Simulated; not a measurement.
# Os2B4, PBE with spin-orbit coupling: a self-consistent calculation at fixed positions

Program: an electronic-structure code (development build), plane waves with its own PAW datasets. The cell is a known structure type with other elements put in, then strained and with its atoms displaced. It was generated, and needn't be a real material.

## Input

Lengths are in Å, energies in eV and positions fractional. Keys for the starting density, mixing and convergence are left out.

```yaml
crystal:
  lattice:
    - [-0.045801, 3.890906, 0.001818]
    - [0.000156, -1.943776, 3.513076]
    - [3.313157, 1.905634, -0.020523]
  atoms:
    - { symbol: Os, position: [0.982097, 0.000159, 0.996771] }
    - { symbol: Os, position: [0.265821, 0.495542, 0.494094] }
    - { symbol: B, position: [0.682489, 0.008404, 0.64947] }
    - { symbol: B, position: [0.314345, 0.985359, 0.354626] }
    - { symbol: B, position: [0.58928, 0.498927, 0.838555] }
    - { symbol: B, position: [0.931319, 0.496762, 0.158695] }
kpoints:
  mp_grid: { grid: [6, 5, 5], shift: [0.0, 0.5, 0.0] }
magnetization:
  noncollinear: true
  spin_orbit: true
scf:
  occupations: { method: fermi_dirac }
hamiltonian:
  pseudopotentials: { kind: paw_fr }
  xc: pbe
basis:
  ecutwfc: 420
```

## Result

- Free energy: -23447.9867 eV per cell, -3907.9978 eV per atom (its zero depends on the PAW datasets)
- Energy extrapolated to zero smearing: -23447.9856 eV per cell
- Valence electrons: 44
- k-points at the start of the run: 76
- Spin: spinor wavefunctions, with every site's spin moment under 0.01 μB

Electrons near each atom are the smooth valence density's integral over a sphere (radii in Å: Os 1.40, B 1.15). The spheres may overlap, only waves up to 11 Å⁻¹ are summed, and the values aren't ionic charges.

| Atom | Electrons |
|---|---|
| Os 1 | 16.35 |
| Os 2 | 16.34 |
| B 3 | 3.55 |
| B 4 | 3.56 |
| B 5 | 3.54 |
| B 6 | 3.53 |

Long-wave Fourier components of the smooth valence density, as the integral over the cell of the density times exp(-iG·r), in electrons:

| h k l | d, Å | Re | Im |
|---|---|---|---|
| 0 1 0 | 3.514 | 0.00 | -0.29 |
| 0 0 1 | 3.335 | -0.19 | -0.13 |
| 1 0 0 | 3.066 | 7.27 | -6.86 |
| 1 -1 0 | 3.049 | 8.98 | 8.96 |
| 1 -1 1 | 3.013 | 7.15 | -6.47 |
| 1 0 1 | 3.000 | 8.18 | 9.00 |
| 0 1 -1 | 2.435 | 12.0 | -0.27 |
| 0 1 1 | 2.404 | 11.9 | 0.57 |
| 2 -1 1 | 1.945 | -0.05 | 2.21 |
| 1 1 0 | 1.935 | 4.79 | 4.86 |
| 1 -2 0 | 1.922 | 3.54 | -3.72 |
| 1 -2 1 | 1.921 | 4.88 | 4.89 |
| 1 1 1 | 1.910 | 4.01 | -3.65 |
| 1 0 -1 | 1.885 | 6.02 | 5.79 |

This state isn't known to be the ground state.
